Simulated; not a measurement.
# Si4Tb4, r2SCAN: a self-consistent calculation at fixed positions

Program: an electronic-structure code (development build), plane waves with its own PAW datasets. The cell is a known structure type with other elements put in, at an estimated volume. It was generated, and needn't be a real material.

## Input

Lengths are in Å, energies in eV and positions fractional. Keys for the starting density, mixing and convergence are left out.

```yaml
crystal:
  lattice:
    - [5.426055, 0.0, 0.0]
    - [0.0, 5.426055, 0.0]
    - [0.0, 0.0, 5.426055]
  atoms:
    - { symbol: Si, position: [0.84, 0.84, 0.84] }
    - { symbol: Si, position: [0.66, 0.16, 0.34] }
    - { symbol: Si, position: [0.34, 0.66, 0.16] }
    - { symbol: Si, position: [0.16, 0.34, 0.66] }
    - { symbol: Tb, position: [0.14, 0.14, 0.14] }
    - { symbol: Tb, position: [0.36, 0.86, 0.64] }
    - { symbol: Tb, position: [0.64, 0.36, 0.86] }
    - { symbol: Tb, position: [0.86, 0.64, 0.36] }
kpoints:
  mp_grid: { grid: [4, 4, 4], shift: [0.5, 0.5, 0.5] }
magnetization:
  spin_polarized: false
scf:
  occupations: { method: fermi_dirac }
  lower_state_search: standard
hamiltonian:
  pseudopotentials: { kind: paw }
  xc: r2scan
basis:
  ecutwfc: 500
```

## Result

- Free energy: -42362.5934 eV per cell, -5295.3242 eV per atom (its zero depends on the PAW datasets)
- Energy extrapolated to zero smearing: -42362.3655 eV per cell
- Valence electrons: 92
- k-points at the start of the run: 4
- Spin: not polarised

Electrons near each atom are the smooth valence density's integral over a sphere (radii in Å: Si 1.40, Tb 1.40). The spheres may overlap, only waves up to 11 Å⁻¹ are summed, and the values aren't ionic charges.

| Atom | Electrons |
|---|---|
| Si 1 | 3.35 |
| Si 2 | 3.35 |
| Si 3 | 3.35 |
| Si 4 | 3.35 |
| Tb 5 | 17.07 |
| Tb 6 | 17.07 |
| Tb 7 | 17.07 |
| Tb 8 | 17.07 |

Long-wave Fourier components of the smooth valence density, as its integral over the cell times exp(-iG·r), in electrons:

| h k l | d, Å | Re | Im |
|---|---|---|---|
| 0 1 1 | 3.837 | 0.00 | -23.4 |
| 0 1 -1 | 3.837 | 0.00 | -23.4 |
| 1 0 1 | 3.837 | 0.00 | -23.4 |
| 1 0 -1 | 3.837 | 0.00 | 23.4 |
| 1 1 0 | 3.837 | 0.00 | -23.4 |
| 1 -1 0 | 3.837 | 0.00 | -23.4 |
| 1 1 1 | 3.133 | 13.4 | 18.8 |
| 1 1 -1 | 3.133 | 13.4 | -18.8 |
| 1 -1 1 | 3.133 | 13.4 | -18.8 |
| 1 -1 -1 | 3.133 | 13.4 | 18.8 |
| 0 0 2 | 2.713 | -9.40 | 0.00 |
| 0 2 0 | 2.713 | -9.40 | 0.00 |
| 2 0 0 | 2.713 | -9.40 | 0.00 |
| 0 1 2 | 2.427 | 0.00 | -23.4 |

This state isn't known to be the ground state.
